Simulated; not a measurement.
# Si2DyRh3, r2SCAN: a self-consistent calculation at fixed positions

Program: an electronic-structure code (development build), plane waves with its own PAW datasets. The cell matches entry 1524205 of the Crystallography Open Database, at 0.981 times its volume per atom.

## Input

Lengths are in Å, energies in eV and positions fractional. Keys for the starting density, mixing and convergence are left out.

```yaml
crystal:
  lattice:
    - [5.45132745, 0.0, 0.0]
    - [-2.72566373, 4.72099266, 0.0]
    - [0.0, 0.0, 3.51862022]
  atoms:
    - { symbol: Si, position: [0.3333, 0.6667, 0.0] }
    - { symbol: Si, position: [0.6666, 0.3333, 0.0] }
    - { symbol: Dy, position: [0.0, 0.0, 0.0] }
    - { symbol: Rh, position: [0.5, 0.0, 0.5] }
    - { symbol: Rh, position: [0.5, 0.5, 0.5] }
    - { symbol: Rh, position: [0.0, 0.5, 0.5] }
kpoints:
  mp_grid: { grid: [4, 4, 5], shift: [0.0, 0.0, 0.5] }
magnetization:
  spin_polarized: false
scf:
  occupations: { method: fermi_dirac }
  lower_state_search: standard
hamiltonian:
  pseudopotentials: { kind: paw }
  xc: r2scan
basis:
  ecutwfc: 500
```

## Result

- Free energy: -31143.5508 eV per cell, -5190.5918 eV per atom (its zero depends on the PAW datasets)
- Energy extrapolated to zero smearing: -31143.3821 eV per cell
- Valence electrons: 79
- k-points at the start of the run: 42 (the crystal's symmetry wasn't imposed)
- Spin: not polarised

Electrons near each atom are the smooth valence density's integral over a sphere (radii in Å: Si 1.40, Dy 1.40, Rh 1.40). The spheres may overlap, only waves up to 11 Å⁻¹ are summed, and the values aren't ionic charges.

| Atom | Electrons |
|---|---|
| Si 1 | 4.22 |
| Si 2 | 4.22 |
| Dy 3 | 17.83 |
| Rh 4 | 16.78 |
| Rh 5 | 16.78 |
| Rh 6 | 16.78 |

Long-wave Fourier components of the smooth valence density, as its integral over the cell times exp(-iG·r), in electrons:

| h k l | d, Å | Re | Im |
|---|---|---|---|
| 0 1 0 | 4.721 | -0.28 | 0.00 |
| 1 -1 0 | 4.721 | -0.29 | 0.00 |
| 1 0 0 | 4.721 | -0.29 | 0.00 |
| 0 0 1 | 3.519 | -19.1 | 0.00 |
| 0 1 1 | 2.821 | 21.3 | 0.00 |
| 0 1 -1 | 2.821 | 21.3 | 0.00 |
| 1 -1 1 | 2.821 | 21.3 | 0.00 |
| 1 -1 -1 | 2.821 | 21.3 | 0.00 |
| 1 0 1 | 2.821 | 21.3 | 0.00 |
| 1 0 -1 | 2.821 | 21.3 | 0.00 |
| 1 -2 0 | 2.726 | 3.28 | 0.00 |
| 1 1 0 | 2.726 | 3.28 | 0.00 |
| 2 -1 0 | 2.726 | 3.28 | 0.00 |
| 0 2 0 | 2.361 | 35.0 | 0.00 |

This state isn't known to be the ground state.
